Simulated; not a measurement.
# V2F4, PBE +U: a self-consistent calculation at fixed positions

Program: an electronic-structure code (development build), plane waves with its own PAW datasets. The cell is a known structure type with other elements put in, at an estimated volume. It was generated, and needn't be a real material.

## Input

Lengths are in Å, energies in eV and positions fractional. Keys for the starting density, mixing and convergence are left out.

```yaml
crystal:
  lattice:
    - [4.93092406, 0.0, 0.0]
    - [0.0, 4.93092406, 0.0]
    - [0.0, 0.0, 3.2413512]
  atoms:
    - { symbol: V, position: [0.0, 0.0, 0.0], spin: 3.0 }
    - { symbol: V, position: [0.5, 0.5, 0.5], spin: 3.0 }
    - { symbol: F, position: [0.304, 0.304, 0.0] }
    - { symbol: F, position: [0.696, 0.696, 0.0] }
    - { symbol: F, position: [0.804, 0.196, 0.5] }
    - { symbol: F, position: [0.196, 0.804, 0.5] }
kpoints:
  mp_grid: { grid: [4, 4, 6], shift: [0.0, 0.0, 0.5] }
magnetization:
  spin_polarized: true
scf:
  occupations: { method: fermi_dirac }
  lower_state_search: full
hamiltonian:
  pseudopotentials: { kind: paw }
  xc: pbe
  hubbard:
    projectors: all-electron-ortho-atomic
    sites: [{ species: V, l: d, u_eff: 5.96 }]
basis:
  ecutwfc: 420
```

## Result

- Free energy: -9059.1943 eV per cell, -1509.8657 eV per atom (its zero depends on the PAW datasets)
- Energy extrapolated to zero smearing: -9059.1943 eV per cell
- Valence electrons: 54
- k-points at the start of the run: 48 (the crystal's symmetry wasn't imposed)
- Spin: collinear
- Total spin moment of the cell: about 0.0 μB

Electrons near each atom are the smooth valence density's integral over a sphere (radii in Å: V 1.40, F 0.96). The spheres may overlap, only waves up to 11 Å⁻¹ are summed, and the values aren't ionic charges. The spin moments are the program's own, from other spheres that don't overlap.

| Atom | Electrons | Spin moment, μB |
|---|---|---|
| V 1 | 12.03 | -2.31 |
| V 2 | 12.03 | 2.31 |
| F 3 | 6.76 | 0.01 |
| F 4 | 6.76 | 0.01 |
| F 5 | 6.76 | -0.01 |
| F 6 | 6.76 | -0.01 |

Long-wave Fourier components of the smooth valence density, as its integral over the cell times exp(-iG·r), in electrons:

| h k l | d, Å | Re | Im |
|---|---|---|---|
| 1 1 0 | 3.487 | 20.8 | 0.00 |
| 1 -1 0 | 3.487 | 20.8 | 0.00 |
| 0 1 1 | 2.709 | 8.63 | 0.00 |
| 0 1 -1 | 2.709 | 8.63 | 0.00 |
| 1 0 1 | 2.709 | 8.63 | 0.00 |
| 1 0 -1 | 2.709 | 8.63 | 0.00 |
| 0 2 0 | 2.466 | -0.63 | 0.00 |
| 2 0 0 | 2.466 | -0.63 | 0.00 |
| 1 1 1 | 2.374 | -16.8 | 0.00 |
| 1 1 -1 | 2.374 | -16.8 | 0.00 |
| 1 -1 1 | 2.374 | 16.8 | 0.00 |
| 1 -1 -1 | 2.374 | 16.8 | 0.00 |
| 1 2 0 | 2.205 | 10.5 | 0.00 |
| 1 -2 0 | 2.205 | -10.5 | 0.00 |

This state isn't known to be the ground state.
